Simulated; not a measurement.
# BaNa2P2O8, r2SCAN: a self-consistent calculation at fixed positions

Program: an electronic-structure code (development build), plane waves with its own PAW datasets. The cell is a known structure type with other elements put in, at an estimated volume, with no exact symmetry. It was generated, and needn't be a real material.

## Input

Lengths are in Å, energies in eV and positions fractional. Keys for the starting density, mixing and convergence are left out.

```yaml
crystal:
  lattice:
    - [5.13850934, -0.04686455, -0.04795036]
    - [-2.60984071, 4.37246616, 0.00667647]
    - [-2.65920616, 1.44127127, 8.49754046]
  atoms:
    - { symbol: Ba, position: [0.058092, 0.009956, 0.015617] }
    - { symbol: Na, position: [0.171701, 0.820558, 0.522743] }
    - { symbol: Na, position: [0.826794, 0.16806, 0.4874] }
    - { symbol: P, position: [0.566871, 0.405354, 0.738638] }
    - { symbol: P, position: [0.45746, 0.630101, 0.279834] }
    - { symbol: O, position: [0.634524, 0.374629, 0.914117] }
    - { symbol: O, position: [0.37025, 0.648841, 0.085354] }
    - { symbol: O, position: [0.583717, 0.190215, 0.651912] }
    - { symbol: O, position: [0.832214, 0.739142, 0.656377] }
    - { symbol: O, position: [0.253207, 0.458371, 0.655776] }
    - { symbol: O, position: [0.449839, 0.887899, 0.353896] }
    - { symbol: O, position: [0.146354, 0.262711, 0.330772] }
    - { symbol: O, position: [0.750552, 0.596337, 0.335337] }
kpoints:
  mp_grid: { grid: [4, 4, 2], shift: [0.0, 0.5, 0.0] }
magnetization:
  spin_polarized: false
scf:
  occupations: { method: fermi_dirac }
  lower_state_search: "off"
hamiltonian:
  pseudopotentials: { kind: paw }
  xc: r2scan
basis:
  ecutwfc: 500
```

## Result

- Free energy: -15014.5940 eV per cell, -1154.9688 eV per atom (its zero depends on the PAW datasets)
- Energy extrapolated to zero smearing: -15014.3963 eV per cell
- Valence electrons: 86
- k-points at the start of the run: 16
- Spin: not polarised

Electrons near each atom are the smooth valence density's integral over a sphere (radii in Å: Ba 1.40, Na 1.40, P 1.39, O 0.95). The spheres may overlap, only waves up to 11 Å⁻¹ are summed, and the values aren't ionic charges.

| Atom | Electrons |
|---|---|
| Ba 1 | 7.25 |
| Na 2 | 8.71 |
| Na 3 | 8.76 |
| P 4 | 8.67 |
| P 5 | 7.88 |
| O 6 | 5.91 |
| O 7 | 5.72 |
| O 8 | 5.79 |
| O 9 | 5.68 |
| O 10 | 5.69 |
| O 11 | 5.74 |
| O 12 | 5.58 |
| O 13 | 5.86 |

Long-wave Fourier components of the smooth valence density, as its integral over the cell times exp(-iG·r), in electrons:

| h k l | d, Å | Re | Im |
|---|---|---|---|
| 0 0 1 | 8.478 | -18.9 | -0.53 |
| 1 -1 -1 | 4.402 | -1.98 | -1.37 |
| 1 0 0 | 4.309 | -3.88 | -0.04 |
| 0 1 0 | 4.292 | -2.78 | 1.04 |
| 0 0 2 | 4.239 | 7.53 | -1.92 |
| 1 -1 0 | 4.193 | 1.59 | -1.27 |
| 1 0 -1 | 4.173 | 1.63 | -2.08 |
| 0 1 1 | 4.104 | 2.10 | -3.79 |
| 1 -1 -2 | 3.672 | -12.1 | -1.08 |
| 0 1 -1 | 3.603 | -12.0 | 2.22 |
| 1 0 1 | 3.578 | -10.9 | -2.82 |
| 1 0 -2 | 3.356 | 17.4 | -0.39 |
| 1 -1 1 | 3.334 | 20.0 | -2.60 |
| 0 1 2 | 3.292 | 18.3 | 1.17 |

This state isn't known to be the ground state.
